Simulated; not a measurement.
# LaScSe2, PBEsol: a self-consistent calculation at fixed positions

Program: an electronic-structure code (development build), plane waves with its own PAW datasets. The cell is a known structure type with other elements put in, at an estimated volume. It was generated, and needn't be a real material.

## Input

Lengths are in Å, energies in eV and positions fractional. Keys for the starting density, mixing and convergence are left out.

```yaml
crystal:
  lattice:
    - [2.011883, 3.484684, 0.0]
    - [-2.011883, 3.484684, 0.0]
    - [0.0, -2.323119, 7.087018]
  atoms:
    - { symbol: La, position: [0.0, 0.0, 0.0] }
    - { symbol: Sc, position: [0.5, 0.5, 0.5] }
    - { symbol: Se, position: [0.23958, 0.23958, 0.71874] }
    - { symbol: Se, position: [0.76042, 0.76042, 0.28126] }
kpoints:
  mp_grid: { grid: [5, 5, 3], shift: [0.5, 0.5, 0.5] }
magnetization:
  spin_polarized: false
scf:
  occupations: { method: fermi_dirac }
  lower_state_search: "off"
hamiltonian:
  pseudopotentials: { kind: paw }
  xc: pbesol
basis:
  ecutwfc: 420
```

## Result

- Free energy: -19128.3185 eV per cell, -4782.0796 eV per atom (its zero depends on the PAW datasets)
- Energy extrapolated to zero smearing: -19128.2796 eV per cell
- Valence electrons: 54
- k-points at the start of the run: 24
- Spin: not polarised

Electrons near each atom are the smooth valence density's integral over a sphere (radii in Å: La 1.40, Sc 1.40, Se 1.40). The spheres may overlap, only waves up to 11 Å⁻¹ are summed, and the values aren't ionic charges.

| Atom | Electrons |
|---|---|
| La 1 | 8.23 |
| Sc 2 | 9.44 |
| Se 3 | 15.13 |
| Se 4 | 15.13 |

Long-wave Fourier components of the smooth valence density, as its integral over the cell times exp(-iG·r), in electrons:

| h k l | d, Å | Re | Im |
|---|---|---|---|
| 0 0 1 | 7.087 | -6.56 | 0.00 |
| 0 0 2 | 3.543 | -9.95 | 0.00 |
| 1 0 0 | 3.439 | -0.52 | 0.00 |
| 0 1 0 | 3.439 | -0.52 | 0.00 |
| 1 1 -1 | 3.439 | -0.51 | 0.00 |
| 1 0 -1 | 3.311 | -11.5 | 0.00 |
| 0 1 -1 | 3.311 | -11.5 | 0.00 |
| 1 1 0 | 3.311 | -11.5 | 0.00 |
| 1 0 1 | 2.914 | 30.5 | 0.00 |
| 1 1 -2 | 2.914 | 30.6 | 0.00 |
| 0 1 1 | 2.914 | 30.5 | 0.00 |
| 1 0 -2 | 2.695 | 4.04 | 0.00 |
| 0 1 -2 | 2.695 | 4.04 | 0.00 |
| 1 1 1 | 2.695 | 4.05 | 0.00 |

This state isn't known to be the ground state.
